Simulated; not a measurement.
# ThNi2, HSE06: a self-consistent calculation at fixed positions

Program: an electronic-structure code (development build), plane waves with its own PAW datasets. The cell is strained, with displaced atoms. It was generated, and needn't be a real material.

## Input

Lengths are in Å, energies in eV and positions fractional. Keys for the starting density, mixing and convergence are left out.

```yaml
crystal:
  lattice:
    - [1.977155, 3.416544, 0.005369]
    - [-2.037735, 3.451519, -0.028649]
    - [0.032972, -0.013027, 3.864712]
  atoms:
    - { symbol: Th, position: [0.078388, 0.960296, 0.961198] }
    - { symbol: Ni, position: [0.382391, 0.262584, 0.502425], spin: 2.0 }
    - { symbol: Ni, position: [0.659513, 0.670241, 0.53046], spin: 2.0 }
kpoints:
  mp_grid: { grid: [3, 3, 3], shift: [0, 0, 0] }
magnetization:
  spin_polarized: true
scf:
  occupations: { method: fermi_dirac }
hamiltonian:
  pseudopotentials: { kind: paw }
  xc: hse06
basis:
  ecutwfc: 420
```

## Result

The hybrid ran on the mesh above. Its free energy and density were then corrected to a 5×5×5 mesh, by adding the change that a PBE run showed between the two meshes.

- Free energy: -24911.9506 eV per cell, -8303.9835 eV per atom (its zero depends on the PAW datasets)
- Valence electrons: 48
- k-points at the start of the run: 14
- Spin: collinear, with every site's spin moment under 0.01 μB

Electrons near each atom are the smooth valence density's integral over a sphere (radii in Å: Th 1.40, Ni 1.38). The spheres may overlap, only waves up to 11 Å⁻¹ are summed, and the values aren't ionic charges.

| Atom | Electrons |
|---|---|
| Th 1 | 8.58 |
| Ni 2 | 18.14 |
| Ni 3 | 18.19 |

Long-wave Fourier components of the smooth valence density, as the integral over the cell of the density times exp(-iG·r), in electrons:

| h k l | d, Å | Re | Im |
|---|---|---|---|
| 0 0 1 | 3.864 | -24.5 | 4.57 |
| 0 1 0 | 3.492 | -3.32 | -0.51 |
| 1 0 0 | 3.439 | -14.3 | 0.13 |
| 1 1 0 | 3.434 | -11.2 | -2.46 |
| 0 1 -1 | 2.614 | 11.6 | 2.93 |
| 1 0 1 | 2.584 | 16.7 | -4.03 |
| 1 1 -1 | 2.575 | 14.0 | 0.96 |
| 0 1 1 | 2.568 | 7.25 | 1.76 |
| 1 1 1 | 2.558 | 18.1 | -0.38 |
| 1 0 -1 | 2.555 | 19.7 | -2.18 |
| 1 -1 0 | 2.007 | 18.9 | -7.15 |
| 1 2 0 | 2.003 | 20.3 | 5.79 |
| 2 1 0 | 1.974 | 21.3 | -1.66 |
| 0 0 2 | 1.932 | 20.3 | -3.78 |

This state isn't known to be the ground state.
